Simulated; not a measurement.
# Nd4N2O6Al2, PBE: a self-consistent calculation at fixed positions

Program: an electronic-structure code (development build), plane waves with its own PAW datasets. The cell is strained, with displaced atoms. It was generated, and needn't be a real material.

## Input

Lengths are in Å, energies in eV and positions fractional. Keys for the starting density, mixing and convergence are left out.

```yaml
crystal:
  lattice:
    - [-1.980557, 1.651909, 5.975467]
    - [3.740915, -0.02994, -0.056251]
    - [-0.05988, 6.951224, -0.119287]
  atoms:
    - { symbol: Nd, position: [0.304391, 0.644455, 0.167454] }
    - { symbol: Nd, position: [0.301183, 0.656468, 0.677353] }
    - { symbol: "N", position: [0.34801, 0.196825, 0.914366] }
    - { symbol: "N", position: [0.346713, 0.216033, 0.411793] }
    - { symbol: O, position: [0.003091, 0.024778, 0.259674] }
    - { symbol: O, position: [0.005363, 0.017712, 0.759912] }
    - { symbol: O, position: [0.023536, 0.493041, 0.995366] }
    - { symbol: O, position: [0.028936, 0.513548, 0.499296] }
    - { symbol: Al, position: [0.01718, 0.994895, 0.988077] }
    - { symbol: Al, position: [0.018977, 0.026804, 0.515026] }
    - { symbol: O, position: [0.668381, 0.855214, 0.57758] }
    - { symbol: O, position: [0.649907, 0.814233, 0.084854] }
    - { symbol: Nd, position: [0.751982, 0.386759, 0.336522] }
    - { symbol: Nd, position: [0.735378, 0.348807, 0.806191] }
kpoints:
  mp_grid: { grid: [3, 5, 3], shift: [0.5, 0.0, 0.5] }
magnetization:
  spin_polarized: false
scf:
  occupations: { method: fermi_dirac }
  lower_state_search: "off"
hamiltonian:
  pseudopotentials: { kind: paw }
  xc: pbe
basis:
  ecutwfc: 420
```

## Result

- Free energy: -34584.6690 eV per cell, -2470.3335 eV per atom (its zero depends on the PAW datasets)
- Energy extrapolated to zero smearing: -34583.7378 eV per cell
- Valence electrons: 108
- k-points at the start of the run: 23
- Spin: not polarised

Electrons near each atom are the smooth valence density's integral over a sphere (radii in Å: Nd 1.40, N 1.02, O 0.95, Al 1.40). The spheres may overlap, only waves up to 11 Å⁻¹ are summed, and the values aren't ionic charges.

| Atom | Electrons |
|---|---|
| Nd 1 | 11.85 |
| Nd 2 | 11.81 |
| N 3 | 4.91 |
| N 4 | 4.86 |
| O 5 | 5.89 |
| O 6 | 6.04 |
| O 7 | 5.88 |
| O 8 | 5.92 |
| Al 9 | 4.81 |
| Al 10 | 4.82 |
| O 11 | 5.74 |
| O 12 | 5.71 |
| Nd 13 | 11.76 |
| Nd 14 | 11.78 |

Long-wave Fourier components of the smooth valence density, as its integral over the cell times exp(-iG·r), in electrons:

| h k l | d, Å | Re | Im |
|---|---|---|---|
| 0 0 1 | 6.734 | -1.45 | 1.50 |
| 1 0 0 | 5.972 | 6.47 | 0.28 |
| 1 0 1 | 5.148 | -1.48 | -2.68 |
| 1 0 -1 | 4.002 | -0.63 | -2.08 |
| 1 -1 0 | 3.601 | -9.37 | 6.86 |
| 0 1 0 | 3.537 | -11.2 | 0.69 |
| 0 0 2 | 3.367 | -7.67 | -0.70 |
| 1 0 2 | 3.305 | -10.8 | 4.21 |
| 1 -1 1 | 3.290 | 1.27 | -0.90 |
| 0 1 1 | 3.220 | 1.58 | 2.32 |
| 1 -1 -1 | 3.071 | 0.45 | 3.44 |
| 0 1 -1 | 3.050 | -0.81 | -0.93 |
| 2 0 1 | 3.022 | 3.20 | -1.07 |
| 2 0 0 | 2.986 | -10.8 | 1.94 |

This state isn't known to be the ground state.
